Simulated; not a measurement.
# Nb2Sn2Ca2, r2SCAN0: a self-consistent calculation at fixed positions

Program: an electronic-structure code (development build), plane waves with its own PAW datasets. The cell is a known structure type with other elements put in, at an estimated volume. It was generated, and needn't be a real material.

## Input

Lengths are in Å, energies in eV and positions fractional. Keys for the starting density, mixing and convergence are left out.

```yaml
crystal:
  lattice:
    - [4.604759, 0.0, 0.0]
    - [0.0, 4.604759, 0.0]
    - [0.0, 0.0, 7.709172]
  atoms:
    - { symbol: Nb, position: [0.0, 0.0, 0.0] }
    - { symbol: Nb, position: [0.5, 0.5, 0.0] }
    - { symbol: Sn, position: [0.0, 0.5, 0.737] }
    - { symbol: Sn, position: [0.5, 0.0, 0.263] }
    - { symbol: Ca, position: [0.0, 0.5, 0.168] }
    - { symbol: Ca, position: [0.5, 0.0, 0.832] }
kpoints:
  mp_grid: { grid: [2, 2, 1], shift: [0, 0, 0] }
magnetization:
  spin_polarized: false
scf:
  occupations: { method: fermi_dirac }
hamiltonian:
  pseudopotentials: { kind: paw }
  xc: r2scan0
basis:
  ecutwfc: 500
```

## Result

The hybrid ran on the mesh above. Its free energy and density were then corrected to a 4×4×3 mesh, by adding the change that an r2SCAN run showed between the two meshes.

- Free energy: -24839.4274 eV per cell, -4139.9046 eV per atom (its zero depends on the PAW datasets)
- Valence electrons: 74
- k-points at the start of the run: 3
- Spin: not polarised

Electrons near each atom are the smooth valence density's integral over a sphere (radii in Å: Nb 1.40, Sn 1.40, Ca 1.40). The spheres may overlap, only waves up to 11 Å⁻¹ are summed, and the values aren't ionic charges.

| Atom | Electrons |
|---|---|
| Nb 1 | 11.49 |
| Nb 2 | 11.49 |
| Sn 3 | 12.27 |
| Sn 4 | 12.27 |
| Ca 5 | 8.86 |
| Ca 6 | 8.86 |

Long-wave Fourier components of the smooth valence density, as its integral over the cell times exp(-iG·r), in electrons:

| h k l | d, Å | Re | Im |
|---|---|---|---|
| 0 0 1 | 7.709 | 30.0 | 0.00 |
| 0 1 1 | 3.953 | 0.00 | -8.21 |
| 0 1 -1 | 3.953 | 0.00 | 8.21 |
| 1 0 1 | 3.953 | 0.00 | 8.21 |
| 1 0 -1 | 3.953 | 0.00 | -8.21 |
| 0 0 2 | 3.855 | -9.00 | 0.00 |
| 1 1 0 | 3.256 | -14.5 | 0.00 |
| 1 -1 0 | 3.256 | -14.5 | 0.00 |
| 1 1 1 | 2.999 | 9.23 | 0.00 |
| 1 1 -1 | 2.999 | 9.23 | 0.00 |
| 1 -1 1 | 2.999 | 9.23 | 0.00 |
| 1 -1 -1 | 2.999 | 9.23 | 0.00 |
| 0 1 2 | 2.956 | 0.00 | 12.1 |
| 0 1 -2 | 2.956 | 0.00 | -12.1 |

This state isn't known to be the ground state.
